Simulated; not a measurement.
# V4O12Mg2, PBE +U: a self-consistent calculation at fixed positions

Program: an electronic-structure code (development build), plane waves with its own PAW datasets. The cell matches entry 1522587 of the Crystallography Open Database, at 0.985 times its volume per atom.

## Input

Lengths are in Å, energies in eV and positions fractional. Keys for the starting density, mixing and convergence are left out.

```yaml
crystal:
  lattice:
    - [9.23359014, 0.0, 0.0]
    - [0.0, 3.4848618, 0.0]
    - [2.48418304, 0.0, -6.22035891]
  atoms:
    - { symbol: V, position: [0.30514, 0.5, 0.6564] }
    - { symbol: V, position: [0.80514, 0.0, 0.6564] }
    - { symbol: V, position: [0.19486, 0.0, 0.3436] }
    - { symbol: V, position: [0.69486, 0.5, 0.3436] }
    - { symbol: O, position: [0.4607, 0.5, 0.7236] }
    - { symbol: O, position: [0.9607, 0.0, 0.7236] }
    - { symbol: O, position: [0.0393, 0.0, 0.2764] }
    - { symbol: O, position: [0.5393, 0.5, 0.2764] }
    - { symbol: Mg, position: [0.0, 0.0, 0.0] }
    - { symbol: Mg, position: [0.5, 0.5, 0.0] }
    - { symbol: O, position: [0.193, 0.5, 0.4348] }
    - { symbol: O, position: [0.693, 0.0, 0.4348] }
    - { symbol: O, position: [0.307, 0.0, 0.5652] }
    - { symbol: O, position: [0.807, 0.5, 0.5652] }
    - { symbol: O, position: [0.1517, 0.5, 0.8867] }
    - { symbol: O, position: [0.6517, 0.0, 0.8867] }
    - { symbol: O, position: [0.3483, 0.0, 0.1133] }
    - { symbol: O, position: [0.8483, 0.5, 0.1133] }
kpoints:
  mp_grid: { grid: [2, 5, 3], shift: [0.0, 0.5, 0.0] }
magnetization:
  spin_polarized: true
scf:
  occupations: { method: fermi_dirac }
hamiltonian:
  pseudopotentials: { kind: paw }
  xc: pbe
  hubbard:
    projectors: all-electron-ortho-atomic
    sites: [{ species: V, l: d, u_eff: 6.47 }]
basis:
  ecutwfc: 420
```

## Result

- Free energy: -22292.7935 eV per cell, -1238.4885 eV per atom (its zero depends on the PAW datasets)
- Energy extrapolated to zero smearing: -22292.7935 eV per cell
- Valence electrons: 144
- k-points at the start of the run: 12
- Spin: collinear, with every site's spin moment under 0.01 μB

Electrons near each atom are the smooth valence density's integral over a sphere (radii in Å: V 1.40, O 0.95, Mg 1.40). The spheres may overlap, only waves up to 11 Å⁻¹ are summed, and the values aren't ionic charges.

| Atom | Electrons |
|---|---|
| V 1 | 14.46 |
| V 2 | 14.46 |
| V 3 | 14.46 |
| V 4 | 14.46 |
| O 5 | 5.77 |
| O 6 | 5.77 |
| O 7 | 5.77 |
| O 8 | 5.77 |
| Mg 9 | 9.38 |
| Mg 10 | 9.38 |
| O 11 | 5.82 |
| O 12 | 5.82 |
| O 13 | 5.82 |
| O 14 | 5.82 |
| O 15 | 5.77 |
| O 16 | 5.77 |
| O 17 | 5.77 |
| O 18 | 5.77 |

Long-wave Fourier components of the smooth valence density, as its integral over the cell times exp(-iG·r), in electrons:

| h k l | d, Å | Re | Im |
|---|---|---|---|
| 0 0 1 | 6.220 | -14.6 | 0.00 |
| 2 0 1 | 4.367 | 15.8 | 0.00 |
| 2 0 0 | 4.287 | -18.4 | 0.00 |
| 1 1 0 | 3.228 | 26.7 | 0.00 |
| 1 -1 0 | 3.228 | 26.7 | 0.00 |
| 2 0 2 | 3.129 | 46.9 | 0.00 |
| 0 0 2 | 3.110 | -0.75 | 0.00 |
| 1 1 1 | 3.045 | -29.8 | 0.00 |
| 1 -1 1 | 3.045 | -29.8 | 0.00 |
| 2 0 -1 | 3.042 | 52.9 | 0.00 |
| 1 1 -1 | 2.715 | 33.8 | 0.00 |
| 1 -1 -1 | 2.715 | 33.8 | 0.00 |
| 1 1 2 | 2.415 | -7.38 | 0.00 |
| 1 -1 2 | 2.415 | -7.38 | 0.00 |

This state isn't known to be the ground state.
